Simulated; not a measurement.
# As4Pt4, PBEsol with spin-orbit coupling: a self-consistent calculation at fixed positions

Program: an electronic-structure code (development build), plane waves with its own PAW datasets. The cell is a known structure type with other elements put in, then strained and with its atoms displaced. It was generated, and needn't be a real material.

## Input

Lengths are in Å, energies in eV and positions fractional. Keys for the starting density, mixing and convergence are left out.

```yaml
crystal:
  lattice:
    - [6.433967, 0.11458, -0.228462]
    - [0.108015, 5.773622, 0.009256]
    - [-0.138522, 0.005953, 3.723416]
  atoms:
    - { symbol: As, position: [0.597627, 0.165108, 0.248151] }
    - { symbol: As, position: [0.413533, 0.851839, 0.755789] }
    - { symbol: As, position: [0.092853, 0.341172, 0.793208] }
    - { symbol: As, position: [0.944283, 0.653855, 0.258058] }
    - { symbol: Pt, position: [0.216373, 0.981187, 0.292531] }
    - { symbol: Pt, position: [0.776009, 0.009138, 0.785895] }
    - { symbol: Pt, position: [0.699667, 0.49496, 0.748561] }
    - { symbol: Pt, position: [0.338481, 0.494405, 0.305204] }
kpoints:
  mp_grid: { grid: [3, 3, 5], shift: [0.5, 0.5, 0.5] }
magnetization:
  noncollinear: true
  spin_orbit: true
scf:
  occupations: { method: fermi_dirac }
hamiltonian:
  pseudopotentials: { kind: paw_fr }
  xc: pbesol
basis:
  ecutwfc: 420
```

## Result

- Free energy: -68923.3418 eV per cell, -8615.4177 eV per atom (its zero depends on the PAW datasets)
- Energy extrapolated to zero smearing: -68923.2748 eV per cell
- Valence electrons: 132
- k-points at the start of the run: 23
- Spin: spinor wavefunctions, with every site's spin moment under 0.01 μB

Electrons near each atom are the smooth valence density's integral over a sphere (radii in Å: As 1.40, Pt 1.40). The spheres may overlap, only waves up to 11 Å⁻¹ are summed, and the values aren't ionic charges.

| Atom | Electrons |
|---|---|
| As 1 | 14.48 |
| As 2 | 14.54 |
| As 3 | 14.06 |
| As 4 | 14.10 |
| Pt 5 | 17.21 |
| Pt 6 | 17.17 |
| Pt 7 | 17.01 |
| Pt 8 | 17.06 |

Long-wave Fourier components of the smooth valence density, as its integral over the cell times exp(-iG·r), in electrons:

| h k l | d, Å | Re | Im |
|---|---|---|---|
| 1 0 0 | 6.418 | -6.11 | -0.26 |
| 0 1 0 | 5.771 | -0.20 | -1.10 |
| 1 1 0 | 4.372 | -1.81 | 1.52 |
| 1 -1 0 | 4.215 | -10.5 | -1.81 |
| 0 0 1 | 3.716 | -2.03 | 0.48 |
| 1 0 -1 | 3.322 | 25.6 | 7.26 |
| 2 0 0 | 3.209 | -15.4 | -0.96 |
| 0 1 1 | 3.132 | 4.15 | -2.01 |
| 1 0 1 | 3.119 | -17.7 | 6.57 |
| 0 1 -1 | 3.117 | 0.93 | -3.75 |
| 1 1 -1 | 2.897 | -31.9 | 5.08 |
| 0 2 0 | 2.885 | 26.4 | 3.24 |
| 1 -1 -1 | 2.861 | 26.0 | 5.40 |
| 2 1 0 | 2.849 | -34.5 | 1.24 |

This state isn't known to be the ground state.
